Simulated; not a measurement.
# Pb, RPBE: a self-consistent calculation at fixed positions

Program: an electronic-structure code (development build), plane waves with its own PAW datasets. The system is an isolated atom, molecule or cluster in a periodic box.

## Input

Lengths are in Å, energies in eV and positions fractional. Keys for the starting density, mixing and convergence are left out.

```yaml
crystal:
  lattice:
    - [10.098794, 0.0, 0.0]
    - [0.0, 11.167816, 0.0]
    - [0.0, 0.0, 10.780799]
  atoms:
    - { symbol: Pb, position: [0.07975, 0.145575, 0.053871] }
kpoints:
  mp_grid: { grid: [1, 1, 1], shift: [0.0, 0.0, 0.0] }
magnetization:
  spin_polarized: false
scf:
  occupations: { method: fermi_dirac }
  lower_state_search: "off"
hamiltonian:
  pseudopotentials: { kind: paw }
  xc: rpbe
basis:
  ecutwfc: 420
```

## Result

- Free energy: -11918.8656 eV per cell, -11918.8656 eV per atom (its zero depends on the PAW datasets)
- Energy extrapolated to zero smearing: -11918.6746 eV per cell
- Valence electrons: 14
- k-points at the start of the run: 1
- Spin: not polarised

Electrons near each atom are the smooth valence density's integral over a sphere (radii in Å: Pb 1.40). The spheres may overlap, only waves up to 11 Å⁻¹ are summed, and the values aren't ionic charges.

| Atom | Electrons |
|---|---|
| Pb 1 | 11.84 |

Long-wave Fourier components of the smooth valence density, as its integral over the cell times exp(-iG·r), in electrons:

| h k l | d, Å | Re | Im |
|---|---|---|---|
| 0 1 0 | 11.168 | 8.05 | -10.5 |
| 0 0 1 | 10.781 | 12.4 | -4.36 |
| 1 0 0 | 10.099 | 11.4 | -6.26 |
| 0 1 1 | 7.756 | 3.88 | -11.8 |
| 0 1 -1 | 7.756 | 10.4 | -6.77 |
| 1 1 0 | 7.490 | 1.90 | -12.2 |
| 1 -1 0 | 7.490 | 11.3 | 4.96 |
| 1 0 1 | 7.370 | 8.20 | -9.15 |
| 1 0 -1 | 7.370 | 12.1 | -1.99 |
| 1 1 1 | 6.151 | -2.13 | -11.5 |
| 1 1 -1 | 6.151 | 5.53 | -10.3 |
| 1 -1 1 | 6.151 | 11.6 | 0.88 |
| 1 -1 -1 | 6.151 | 8.52 | 7.97 |
| 0 2 0 | 5.584 | -2.88 | -10.9 |

This state isn't known to be the ground state.
